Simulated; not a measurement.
# Au5Ca, r2SCAN: a self-consistent calculation at fixed positions

Program: an electronic-structure code (development build), plane waves with its own PAW datasets. The system is an isolated atom, molecule or cluster in a periodic box.

## Input

Lengths are in Å, energies in eV and positions fractional. Keys for the starting density, mixing and convergence are left out.

```yaml
crystal:
  lattice:
    - [14.251336, 0.0, 0.0]
    - [0.0, 13.743459, 0.0]
    - [0.0, 0.0, 13.816661]
  atoms:
    - { symbol: Au, position: [0.342517484, 0.475447571, 0.66267653], spin: 0.1667 }
    - { symbol: Ca, position: [0.669562596, 0.518020347, 0.473866622], spin: 0.1667 }
    - { symbol: Au, position: [0.54484785, 0.333347167, 0.543332277], spin: 0.1667 }
    - { symbol: Au, position: [0.457093413, 0.492472602, 0.501581624], spin: 0.1667 }
    - { symbol: Au, position: [0.510621732, 0.666652833, 0.561270077], spin: 0.1667 }
    - { symbol: Au, position: [0.330437404, 0.487744642, 0.33732347], spin: 0.1667 }
kpoints:
  mp_grid: { grid: [1, 1, 1], shift: [0.0, 0.0, 0.0] }
magnetization:
  spin_polarized: true
scf:
  occupations: { method: fermi_dirac }
hamiltonian:
  pseudopotentials: { kind: paw }
  xc: r2scan
basis:
  ecutwfc: 500
```

## Result

- Free energy: -67630.0360 eV per cell, -11271.6727 eV per atom (its zero depends on the PAW datasets)
- Energy extrapolated to zero smearing: -67629.9701 eV per cell
- Valence electrons: 105
- k-points at the start of the run: 1
- Spin: collinear
- Total spin moment of the cell: about 0.9 μB

Electrons near each atom are the smooth valence density's integral over a sphere (radii in Å: Au 1.40, Ca 1.40). The spheres may overlap, only waves up to 11 Å⁻¹ are summed, and the values aren't ionic charges. The spin moments are the program's own, from other spheres that don't overlap.

| Atom | Electrons | Spin moment, μB |
|---|---|---|
| Au 1 | 17.65 | 0.15 |
| Ca 2 | 8.20 | 0.01 |
| Au 3 | 17.74 | 0.01 |
| Au 4 | 17.78 | 0.04 |
| Au 5 | 17.72 | 0.01 |
| Au 6 | 17.65 | 0.10 |

Long-wave Fourier components of the smooth valence density, as its integral over the cell times exp(-iG·r), in electrons:

| h k l | d, Å | Re | Im |
|---|---|---|---|
| 1 0 0 | 14.251 | -78.4 | -22.6 |
| 0 0 1 | 13.817 | -82.3 | 10.7 |
| 0 1 0 | 13.743 | -83.2 | -4.18 |
| 1 0 1 | 9.920 | 64.1 | -4.38 |
| 1 0 -1 | 9.920 | 66.7 | 19.5 |
| 1 1 0 | 9.893 | 57.2 | 27.1 |
| 1 -1 0 | 9.893 | 59.7 | 23.2 |
| 0 1 1 | 9.744 | 62.3 | -1.88 |
| 0 1 -1 | 9.744 | 63.1 | 7.20 |
| 1 1 1 | 8.043 | -46.0 | -5.80 |
| 1 1 -1 | 8.043 | -49.0 | -17.8 |
| 1 -1 1 | 8.043 | -47.4 | -2.80 |
| 1 -1 -1 | 8.043 | -46.3 | -15.0 |
| 2 0 0 | 7.126 | 26.6 | 20.6 |

This state isn't known to be the ground state.
